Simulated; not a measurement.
# O8La4AuLi, a composed functional: a self-consistent calculation at fixed positions

Program: an electronic-structure code (development build), plane waves with its own PAW datasets. The cell is a slab in vacuum. It was generated, and needn't be a real material.

## Input

Lengths are in Å, energies in eV and positions fractional. Keys for the starting density, mixing and convergence are left out.

```yaml
crystal:
  lattice:
    - [6.910146, 0.0, 0.0]
    - [2.484451, -7.854687, 0.0]
    - [0.0, 0.0, 12.279688]
  atoms:
    - { symbol: O, position: [0.885134, 0.43677, 0.20435] }
    - { symbol: O, position: [0.86425, 0.951369, 0.189413] }
    - { symbol: O, position: [0.97648, 0.67884, 0.049642] }
    - { symbol: O, position: [0.969985, 0.169954, 0.049809] }
    - { symbol: La, position: [0.120474, 0.628143, 0.235027] }
    - { symbol: La, position: [0.618699, 0.795865, 0.151875] }
    - { symbol: La, position: [0.582905, 0.290451, 0.139688] }
    - { symbol: La, position: [0.144729, 0.14423, 0.251764] }
    - { symbol: Au, position: [0.983424, 0.444489, 0.03169] }
    - { symbol: O, position: [0.347358, 0.351475, 0.283175] }
    - { symbol: O, position: [0.34356, 0.846469, 0.273862] }
    - { symbol: O, position: [0.437135, 0.089228, 0.123082] }
    - { symbol: O, position: [0.43599, 0.558745, 0.106647] }
    - { symbol: Li, position: [0.973037, 0.958913, 0.044618] }
kpoints:
  mp_grid: { grid: [3, 3, 1], shift: [0.5, 0.0, 0.0] }
magnetization:
  spin_polarized: false
scf:
  occupations: { method: fermi_dirac }
  lower_state_search: "off"
hamiltonian:
  pseudopotentials: { kind: paw }
  xc: { exchange: r2scan, correlation: pbe }
basis:
  ecutwfc: 500
```

## Result

- Free energy: -42981.5643 eV per cell, -3070.1117 eV per atom (its zero depends on the PAW datasets)
- Energy extrapolated to zero smearing: -42981.4148 eV per cell
- Valence electrons: 114
- k-points at the start of the run: 5
- Spin: not polarised

Electrons near each atom are the smooth valence density's integral over a sphere (radii in Å: O 0.95, La 1.40, Au 1.40, Li 1.40). The spheres may overlap, only waves up to 11 Å⁻¹ are summed, and the values aren't ionic charges.

| Atom | Electrons |
|---|---|
| O 1 | 5.55 |
| O 2 | 5.60 |
| O 3 | 5.67 |
| O 4 | 5.56 |
| La 5 | 8.11 |
| La 6 | 8.15 |
| La 7 | 8.36 |
| La 8 | 8.08 |
| Au 9 | 17.81 |
| O 10 | 5.65 |
| O 11 | 5.62 |
| O 12 | 5.69 |
| O 13 | 5.63 |
| Li 14 | 3.56 |

Long-wave Fourier components of the smooth valence density, as the integral over the cell of the density times exp(-iG·r), in electrons:

| h k l | d, Å | Re | Im |
|---|---|---|---|
| 0 0 1 | 12.280 | 56.2 | -75.5 |
| 0 1 0 | 7.855 | -14.4 | -7.32 |
| 0 1 1 | 6.617 | -15.9 | -2.62 |
| 0 1 -1 | 6.617 | -11.0 | -7.81 |
| 1 0 0 | 6.588 | 19.0 | -4.57 |
| 0 0 2 | 6.140 | -12.2 | -46.5 |
| 1 1 0 | 6.020 | -15.1 | -2.53 |
| 1 0 1 | 5.806 | 9.96 | 8.21 |
| 1 0 -1 | 5.806 | 25.9 | 11.9 |
| 1 1 1 | 5.406 | -10.1 | 2.78 |
| 1 1 -1 | 5.406 | -12.4 | -8.16 |
| 0 1 2 | 4.837 | -13.5 | 0.05 |
| 0 1 -2 | 4.837 | -10.4 | -8.18 |
| 1 0 2 | 4.492 | 29.2 | 11.7 |

This state isn't known to be the ground state.
